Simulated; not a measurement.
# Os2O2, PBE: a self-consistent calculation at fixed positions

Program: an electronic-structure code (development build), plane waves with its own PAW datasets. The cell is a known structure type with other elements put in, at an estimated volume. It was generated, and needn't be a real material.

## Input

Lengths are in Å, energies in eV and positions fractional. Keys for the starting density, mixing and convergence are left out.

```yaml
crystal:
  lattice:
    - [2.33374938, 1.736379, 0.0]
    - [2.33374938, -1.736379, 0.0]
    - [0.76122976, 0.0, -5.05576374]
  atoms:
    - { symbol: Os, position: [0.5, 0.0, 0.0], spin: 2, spin_axis: [0.14889, 0.0, -0.98885] }
    - { symbol: Os, position: [0.0, 0.5, 0.5], spin: -2, spin_axis: [0.14889, 0.0, -0.98885] }
    - { symbol: O, position: [0.4517, 0.5483, 0.75] }
    - { symbol: O, position: [0.5483, 0.4517, 0.25] }
kpoints:
  mp_grid: { grid: [6, 6, 4], shift: [0.0, 0.0, 0.0] }
magnetization:
  noncollinear: true
  spin_orbit: false
scf:
  occupations: { method: fermi_dirac, width: 0.0634 }
hamiltonian:
  pseudopotentials: { kind: paw }
  xc: pbe
basis:
  ecutwfc: 420
```

## Result

- Free energy: -23896.1059 eV per cell, -5974.0265 eV per atom (its zero depends on the PAW datasets)
- Energy extrapolated to zero smearing: -23896.0757 eV per cell
- Valence electrons: 44
- k-points at the start of the run: 47
- Spin: spinor wavefunctions, with every site's spin moment under 0.01 μB

Electrons near each atom are the smooth valence density's integral over a sphere (radii in Å: Os 1.40, O 0.95). The spheres may overlap, only waves up to 11 Å⁻¹ are summed, and the values aren't ionic charges.

| Atom | Electrons |
|---|---|
| Os 1 | 15.61 |
| Os 2 | 15.61 |
| O 3 | 6.04 |
| O 4 | 6.04 |

Long-wave Fourier components of the smooth valence density, as its integral over the cell times exp(-iG·r), in electrons:

| h k l | d, Å | Re | Im |
|---|---|---|---|
| 0 1 0 | 2.775 | -7.68 | 0.00 |
| 1 0 0 | 2.775 | -7.68 | 0.00 |
| 0 1 1 | 2.530 | 12.5 | 0.00 |
| 1 0 1 | 2.530 | -12.5 | 0.00 |
| 0 0 2 | 2.528 | 7.31 | 0.00 |
| 0 1 -1 | 2.346 | 15.5 | 0.00 |
| 1 0 -1 | 2.346 | -15.5 | 0.00 |
| 1 1 0 | 2.308 | -6.00 | 0.00 |
| 0 1 2 | 1.958 | 5.65 | 0.00 |
| 1 0 2 | 1.958 | 5.65 | 0.00 |
| 1 1 2 | 1.847 | -14.4 | 0.00 |
| 0 1 -2 | 1.791 | 4.99 | 0.00 |
| 1 0 -2 | 1.791 | 4.99 | 0.00 |
| 1 -1 0 | 1.736 | -3.52 | 0.00 |

This state isn't known to be the ground state.
